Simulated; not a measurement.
# CaSn3Tl15Lu5, a composed functional: a self-consistent calculation at fixed positions

Program: an electronic-structure code (development build), plane waves with its own PAW datasets. The cell is a stack of two films. It was generated, and needn't be a real material.

## Input

Lengths are in Å, energies in eV and positions fractional. Keys for the starting density, mixing and convergence are left out.

```yaml
crystal:
  lattice:
    - [4.740994, -0.012134, 0.006471]
    - [-0.012134, 4.767367, 0.011996]
    - [0.039445, 0.073121, 28.803968]
  atoms:
    - { symbol: Ca, position: [0.190865, 0.28231, 0.127596] }
    - { symbol: Sn, position: [0.674233, 0.791199, 0.127699] }
    - { symbol: Sn, position: [0.194945, 0.776399, 0.040715] }
    - { symbol: Sn, position: [0.675859, 0.273116, 0.040921] }
    - { symbol: Tl, position: [0.888921, 0.876494, 0.303506] }
    - { symbol: Tl, position: [0.882697, 0.866228, 0.462738] }
    - { symbol: Tl, position: [0.906897, 0.875651, 0.621646] }
    - { symbol: Tl, position: [0.890893, 0.866749, 0.784586] }
    - { symbol: Tl, position: [0.900984, 0.876811, 0.940989] }
    - { symbol: Tl, position: [0.902831, 0.380405, 0.221496] }
    - { symbol: Tl, position: [0.887601, 0.351584, 0.381509] }
    - { symbol: Tl, position: [0.894934, 0.37309, 0.542406] }
    - { symbol: Tl, position: [0.889011, 0.382261, 0.699821] }
    - { symbol: Tl, position: [0.901516, 0.365165, 0.862487] }
    - { symbol: Tl, position: [0.411281, 0.373371, 0.301428] }
    - { symbol: Tl, position: [0.409333, 0.378134, 0.461627] }
    - { symbol: Tl, position: [0.401849, 0.377602, 0.619485] }
    - { symbol: Tl, position: [0.398637, 0.375554, 0.782293] }
    - { symbol: Tl, position: [0.39011, 0.369618, 0.939632] }
    - { symbol: Lu, position: [0.389419, 0.888611, 0.222624] }
    - { symbol: Lu, position: [0.402885, 0.860623, 0.382061] }
    - { symbol: Lu, position: [0.396323, 0.887891, 0.542202] }
    - { symbol: Lu, position: [0.414411, 0.879677, 0.705323] }
    - { symbol: Lu, position: [0.405455, 0.883993, 0.862936] }
kpoints:
  mp_grid: { grid: [4, 4, 1], shift: [0.0, 0.5, 0.0] }
magnetization:
  spin_polarized: false
scf:
  occupations: { method: fermi_dirac }
  lower_state_search: "off"
hamiltonian:
  pseudopotentials: { kind: paw }
  xc: { exchange: { rpbe: 0.74, slater: 0.26 }, correlation: pbe }
basis:
  ecutwfc: 420
```

## Result

- Free energy: -263323.0310 eV per cell, -10971.7930 eV per atom (its zero depends on the PAW datasets)
- Energy extrapolated to zero smearing: -263322.8272 eV per cell
- Valence electrons: 372
- k-points at the start of the run: 8
- Spin: not polarised

Electrons near each atom are the smooth valence density's integral over a sphere (radii in Å: Ca 1.40, Sn 1.40, Tl 1.40, Lu 1.40). The spheres may overlap, only waves up to 11 Å⁻¹ are summed, and the values aren't ionic charges.

| Atom | Electrons |
|---|---|
| Ca 1 | 8.44 |
| Sn 2 | 12.19 |
| Sn 3 | 12.08 |
| Sn 4 | 12.08 |
| Tl 5 | 11.34 |
| Tl 6 | 11.34 |
| Tl 7 | 11.33 |
| Tl 8 | 11.34 |
| Tl 9 | 11.28 |
| Tl 10 | 11.33 |
| Tl 11 | 11.33 |
| Tl 12 | 11.33 |
| Tl 13 | 11.32 |
| Tl 14 | 11.34 |
| Tl 15 | 11.34 |
| Tl 16 | 11.34 |
| Tl 17 | 11.33 |
| Tl 18 | 11.34 |
| Tl 19 | 11.29 |
| Lu 20 | 22.74 |
| Lu 21 | 22.75 |
| Lu 22 | 22.76 |
| Lu 23 | 22.74 |
| Lu 24 | 22.77 |

Long-wave Fourier components of the smooth valence density, as its integral over the cell times exp(-iG·r), in electrons:

| h k l | d, Å | Re | Im |
|---|---|---|---|
| 0 0 1 | 28.804 | -23.4 | 9.78 |
| 0 0 2 | 14.402 | -14.0 | 14.3 |
| 0 0 3 | 9.601 | -8.15 | 9.29 |
| 0 0 4 | 7.201 | -5.21 | -1.05 |
| 0 0 5 | 5.761 | -6.73 | -5.49 |
| 0 0 6 | 4.801 | -13.4 | -57.3 |
| 0 1 0 | 4.767 | 43.4 | 39.4 |
| 1 0 0 | 4.741 | -51.2 | -26.1 |
| 0 1 1 | 4.707 | -7.03 | -5.29 |
| 0 1 -1 | 4.699 | -6.87 | -9.24 |
| 1 0 1 | 4.680 | 12.0 | 3.93 |
| 1 0 -1 | 4.676 | 7.33 | 8.02 |
| 0 1 2 | 4.533 | -10.2 | -3.74 |
| 0 1 -2 | 4.519 | -5.37 | -11.6 |

This state isn't known to be the ground state.
